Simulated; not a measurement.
# F3KV, a composed functional: a self-consistent calculation at fixed positions

Program: an electronic-structure code (development build), plane waves with its own PAW datasets. The cell is a known structure type with other elements put in, at an estimated volume. It was generated, and needn't be a real material.

## Input

Lengths are in Å, energies in eV and positions fractional. Keys for the starting density, mixing and convergence are left out.

```yaml
crystal:
  lattice:
    - [4.245773, 0.0, 0.0]
    - [0.0, 4.245773, 0.0]
    - [0.0, 0.0, 4.245773]
  atoms:
    - { symbol: F, position: [0.5, 0.0, 0.0] }
    - { symbol: F, position: [0.0, 0.5, 0.0] }
    - { symbol: F, position: [0.0, 0.0, 0.5] }
    - { symbol: K, position: [0.5, 0.5, 0.5] }
    - { symbol: V, position: [0.0, 0.0, 0.0], spin: 2.0 }
kpoints:
  mp_grid: { grid: [3, 3, 3], shift: [0, 0, 0] }
magnetization:
  spin_polarized: true
scf:
  occupations: { method: methfessel_paxton, width: 0.0342 }
hamiltonian:
  pseudopotentials: { kind: paw }
  xc:
    exchange: pbe
    correlation: pbe
    exx: { coeff: 0.261, omega: 0.228 }
basis:
  ecutwfc: 420
```

## Result

The hybrid ran on the mesh above. Its free energy and density were then corrected to a 4×4×4 mesh, by adding the change that a PBE run showed between the two meshes.

- Free energy: -6880.9412 eV per cell, -1376.1882 eV per atom (its zero depends on the PAW datasets)
- Valence electrons: 43
- k-points at the start of the run: 4
- Spin: collinear
- Total spin moment of the cell: about 3.0 μB

Electrons near each atom are the smooth valence density's integral over a sphere (radii in Å: F 0.96, K 1.40, V 1.40). The spheres may overlap, only waves up to 11 Å⁻¹ are summed, and the values aren't ionic charges. The spin moments are the program's own, from other spheres that don't overlap.

| Atom | Electrons | Spin moment, μB |
|---|---|---|
| F 1 | 6.76 | 0.02 |
| F 2 | 6.76 | 0.02 |
| F 3 | 6.76 | 0.02 |
| K 4 | 7.79 | 0.00 |
| V 5 | 12.05 | 2.32 |

Long-wave Fourier components of the smooth valence density, as its integral over the cell times exp(-iG·r), in electrons:

| h k l | d, Å | Re | Im |
|---|---|---|---|
| 0 0 1 | 4.246 | 9.93 | 0.00 |
| 0 1 0 | 4.246 | 9.93 | 0.00 |
| 1 0 0 | 4.246 | 9.93 | 0.00 |
| 0 1 1 | 3.002 | 7.86 | 0.00 |
| 0 1 -1 | 3.002 | 7.86 | 0.00 |
| 1 0 1 | 3.002 | 7.86 | 0.00 |
| 1 0 -1 | 3.002 | 7.86 | 0.00 |
| 1 1 0 | 3.002 | 7.86 | 0.00 |
| 1 -1 0 | 3.002 | 7.86 | 0.00 |
| 1 1 1 | 2.451 | -11.4 | 0.00 |
| 1 1 -1 | 2.451 | -11.4 | 0.00 |
| 1 -1 1 | 2.451 | -11.4 | 0.00 |
| 1 -1 -1 | 2.451 | -11.4 | 0.00 |
| 0 0 2 | 2.123 | 22.3 | 0.00 |

This state isn't known to be the ground state.
